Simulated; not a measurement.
# Ga2H2Tm2Ba2, PBE +U: a self-consistent calculation at fixed positions

Program: an electronic-structure code (development build), plane waves with its own PAW datasets. The cell is a known structure type with other elements put in, at an estimated volume. It was generated, and needn't be a real material.

## Input

Lengths are in Å, energies in eV and positions fractional. Keys for the starting density, mixing and convergence are left out.

```yaml
crystal:
  lattice:
    - [2.29072001, 3.96764589, 0.0]
    - [-2.29072102, 3.96764589, 5.41393195]
    - [4.58144103, 0.0, 5.41393195]
  atoms:
    - { symbol: Ga, position: [0.20615, 0.12715, 0.46055] }
    - { symbol: Ga, position: [0.70615, 0.62715, 0.96055] }
    - { symbol: H, position: [0.0454, 0.2879, 0.6213] }
    - { symbol: H, position: [0.5454, 0.7879, 0.1213] }
    - { symbol: Tm, position: [0.2703, 0.3964, 0.063], spin: 2.0 }
    - { symbol: Tm, position: [0.7703, 0.8964, 0.563], spin: -2.0 }
    - { symbol: Ba, position: [0.0, 0.0, 0.0] }
    - { symbol: Ba, position: [0.5, 0.5, 0.5] }
kpoints:
  mp_grid: { grid: [4, 3, 3], shift: [0.5, 0.0, 0.0] }
magnetization:
  spin_polarized: true
scf:
  occupations: { method: fermi_dirac, width: 0.0654 }
hamiltonian:
  pseudopotentials: { kind: paw }
  xc: pbe
  hubbard:
    projectors: all-electron-ortho-atomic
    sites: [{ species: Tm, l: f, u_eff: 3.12 }]
basis:
  ecutwfc: 420
```

## Result

- Free energy: -45318.6318 eV per cell, -5664.8290 eV per atom (its zero depends on the PAW datasets)
- Energy extrapolated to zero smearing: -45318.5669 eV per cell
- Valence electrons: 94
- k-points at the start of the run: 18
- Spin: collinear
- Total spin moment of the cell: about 0.0 μB

Electrons near each atom are the smooth valence density's integral over a sphere (radii in Å: Ga 1.40, H 0.66, Tm 1.40, Ba 1.40). The spheres may overlap, only waves up to 11 Å⁻¹ are summed, and the values aren't ionic charges. The spin moments are the program's own, from other spheres that don't overlap.

| Atom | Electrons | Spin moment, μB |
|---|---|---|
| Ga 1 | 12.25 | 0.00 |
| Ga 2 | 12.25 | 0.00 |
| H 3 | 0.64 | 0.00 |
| H 4 | 0.64 | 0.00 |
| Tm 5 | 21.04 | 1.11 |
| Tm 6 | 21.04 | -1.11 |
| Ba 7 | 7.41 | 0.01 |
| Ba 8 | 7.41 | -0.01 |

Long-wave Fourier components of the smooth valence density, as its integral over the cell times exp(-iG·r), in electrons:

| h k l | d, Å | Re | Im |
|---|---|---|---|
| 0 1 1 | 5.414 | -43.2 | 3.08 |
| 1 1 0 | 3.968 | -18.9 | 11.7 |
| 1 0 1 | 3.968 | -18.9 | -11.7 |
| 0 1 -1 | 3.968 | -18.9 | -11.7 |
| 1 0 -1 | 3.200 | 14.5 | -13.5 |
| 1 2 1 | 3.200 | 47.1 | -15.8 |
| 1 1 2 | 3.200 | 14.5 | 13.5 |
| 1 -1 0 | 3.200 | 47.1 | 15.8 |
| 0 0 2 | 3.200 | 47.1 | -15.8 |
| 0 2 0 | 3.200 | 14.5 | 13.5 |
| 0 2 2 | 2.707 | 40.3 | 0.52 |
| 2 1 1 | 2.291 | 46.2 | 0.00 |
| 1 2 -1 | 2.291 | 46.3 | 0.00 |
| 1 -1 2 | 2.291 | 46.2 | 0.00 |

This state isn't known to be the ground state. An open f shell has many self-consistent states, and a run often ends in a higher one.
